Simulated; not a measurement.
# Rh4Te7, PBE: a self-consistent calculation at fixed positions

Program: an electronic-structure code (development build), plane waves with its own PAW datasets. The cell is a crystal's, with a point defect. It was generated, and needn't be a real material.

## Input

Lengths are in Å, energies in eV and positions fractional. Keys for the starting density, mixing and convergence are left out.

```yaml
crystal:
  lattice:
    - [6.480845, -0.003015, 0.036403]
    - [-0.003015, 6.392838, -0.008489]
    - [0.036403, -0.008489, 6.443961]
  atoms:
    - { symbol: Rh, position: [0.98167, 0.96472, 0.025945] }
    - { symbol: Rh, position: [0.501586, 0.980877, 0.480443] }
    - { symbol: Rh, position: [0.500609, 0.495094, 0.024543] }
    - { symbol: Rh, position: [0.010482, 0.49367, 0.463014] }
    - { symbol: Te, position: [0.376337, 0.375817, 0.358994] }
    - { symbol: Te, position: [0.107204, 0.610341, 0.920215] }
    - { symbol: Te, position: [0.861915, 0.092798, 0.621788] }
    - { symbol: Te, position: [0.633986, 0.866014, 0.098658] }
    - { symbol: Te, position: [0.6203, 0.585828, 0.590369] }
    - { symbol: Te, position: [0.880873, 0.391924, 0.101321] }
    - { symbol: Te, position: [0.092628, 0.881099, 0.401829] }
kpoints:
  mp_grid: { grid: [3, 3, 3], shift: [0.5, 0.5, 0.0] }
magnetization:
  spin_polarized: false
scf:
  occupations: { method: methfessel_paxton, width: 0.0766 }
  lower_state_search: "off"
hamiltonian:
  pseudopotentials: { kind: paw }
  xc: pbe
basis:
  ecutwfc: 420
```

## Result

- Free energy: -74469.3659 eV per cell, -6769.9424 eV per atom (its zero depends on the PAW datasets)
- Energy extrapolated to zero smearing: -74469.3667 eV per cell
- Valence electrons: 180
- k-points at the start of the run: 14
- Spin: not polarised

Electrons near each atom are the smooth valence density's integral over a sphere (radii in Å: Rh 1.40, Te 1.40). The spheres may overlap, only waves up to 11 Å⁻¹ are summed, and the values aren't ionic charges.

| Atom | Electrons |
|---|---|
| Rh 1 | 16.50 |
| Rh 2 | 16.21 |
| Rh 3 | 16.42 |
| Rh 4 | 16.38 |
| Te 5 | 14.35 |
| Te 6 | 14.42 |
| Te 7 | 14.27 |
| Te 8 | 14.23 |
| Te 9 | 14.19 |
| Te 10 | 14.45 |
| Te 11 | 14.35 |

Long-wave Fourier components of the smooth valence density, as its integral over the cell times exp(-iG·r), in electrons:

| h k l | d, Å | Re | Im |
|---|---|---|---|
| 1 0 0 | 6.481 | 12.2 | 14.9 |
| 0 0 1 | 6.444 | -7.03 | -21.6 |
| 0 1 0 | 6.393 | -12.6 | 13.8 |
| 1 0 1 | 4.595 | 0.61 | 10.9 |
| 1 -1 0 | 4.553 | 5.61 | 10.0 |
| 1 1 0 | 4.549 | 10.1 | 9.62 |
| 0 1 -1 | 4.544 | -7.08 | 7.02 |
| 1 0 -1 | 4.544 | 15.6 | 2.93 |
| 0 1 1 | 4.532 | -13.2 | 8.63 |
| 1 -1 1 | 3.736 | 6.14 | 3.89 |
| 1 1 1 | 3.727 | 19.3 | 13.8 |
| 1 1 -1 | 3.706 | 15.0 | -4.87 |
| 1 -1 -1 | 3.701 | 18.7 | 8.66 |
| 2 0 0 | 3.240 | 50.2 | -8.14 |

This state isn't known to be the ground state.
